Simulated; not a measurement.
# Cs2Br6, PBE: a self-consistent calculation at fixed positions

Program: an electronic-structure code (development build), plane waves with its own PAW datasets. The cell is a crystal's, with a point defect. It was generated, and needn't be a real material.

## Input

Lengths are in Å, energies in eV and positions fractional. Keys for the starting density, mixing and convergence are left out.

```yaml
crystal:
  lattice:
    - [-0.000866, 5.378115, 5.399734]
    - [5.433871, 0.028915, 5.369953]
    - [5.488754, 5.403216, -0.025968]
  atoms:
    - { symbol: Cs, position: [0.251606, 0.21327, 0.233706] }
    - { symbol: Cs, position: [0.758565, 0.741611, 0.74652] }
    - { symbol: Br, position: [0.772711, 0.222144, 0.209209] }
    - { symbol: Br, position: [0.210324, 0.76048, 0.231935] }
    - { symbol: Br, position: [0.206994, 0.795708, 0.760089] }
    - { symbol: Br, position: [0.758566, 0.224848, 0.77087] }
    - { symbol: Br, position: [0.284918, 0.204902, 0.743614] }
    - { symbol: Br, position: [0.752566, 0.766293, 0.244654] }
kpoints:
  mp_grid: { grid: [3, 3, 3], shift: [0.0, 0.0, 0.5] }
magnetization:
  spin_polarized: false
scf:
  occupations: { method: fermi_dirac }
  lower_state_search: "off"
hamiltonian:
  pseudopotentials: { kind: paw }
  xc: pbe
basis:
  ecutwfc: 420
```

## Result

- Free energy: -28045.0636 eV per cell, -3505.6329 eV per atom (its zero depends on the PAW datasets)
- Energy extrapolated to zero smearing: -28044.7687 eV per cell
- Valence electrons: 60
- k-points at the start of the run: 14
- Spin: not polarised

Electrons near each atom are the smooth valence density's integral over a sphere (radii in Å: Cs 1.40, Br 1.40). The spheres may overlap, only waves up to 11 Å⁻¹ are summed, and the values aren't ionic charges.

| Atom | Electrons |
|---|---|
| Cs 1 | 6.68 |
| Cs 2 | 6.68 |
| Br 3 | 5.84 |
| Br 4 | 5.84 |
| Br 5 | 5.84 |
| Br 6 | 5.83 |
| Br 7 | 5.85 |
| Br 8 | 5.85 |

Long-wave Fourier components of the smooth valence density, as its integral over the cell times exp(-iG·r), in electrons:

| h k l | d, Å | Re | Im |
|---|---|---|---|
| 0 0 1 | 6.289 | 3.67 | 0.19 |
| 1 0 0 | 6.251 | 3.16 | 0.44 |
| 1 1 1 | 6.250 | 2.98 | 0.11 |
| 0 1 0 | 6.205 | 7.22 | 0.27 |
| 0 1 1 | 5.461 | -0.67 | -1.14 |
| 1 1 0 | 5.398 | -1.50 | 0.56 |
| 1 0 1 | 5.376 | -1.27 | -0.43 |
| 1 0 -1 | 3.859 | 1.39 | 1.52 |
| 1 1 2 | 3.850 | 1.35 | -0.11 |
| 1 2 1 | 3.819 | 0.91 | 2.95 |
| 1 -1 0 | 3.812 | 1.13 | -4.40 |
| 2 1 1 | 3.811 | 1.02 | 1.65 |
| 0 1 -1 | 3.808 | 0.97 | -1.40 |
| 0 1 2 | 3.303 | -5.04 | -0.95 |

This state isn't known to be the ground state.
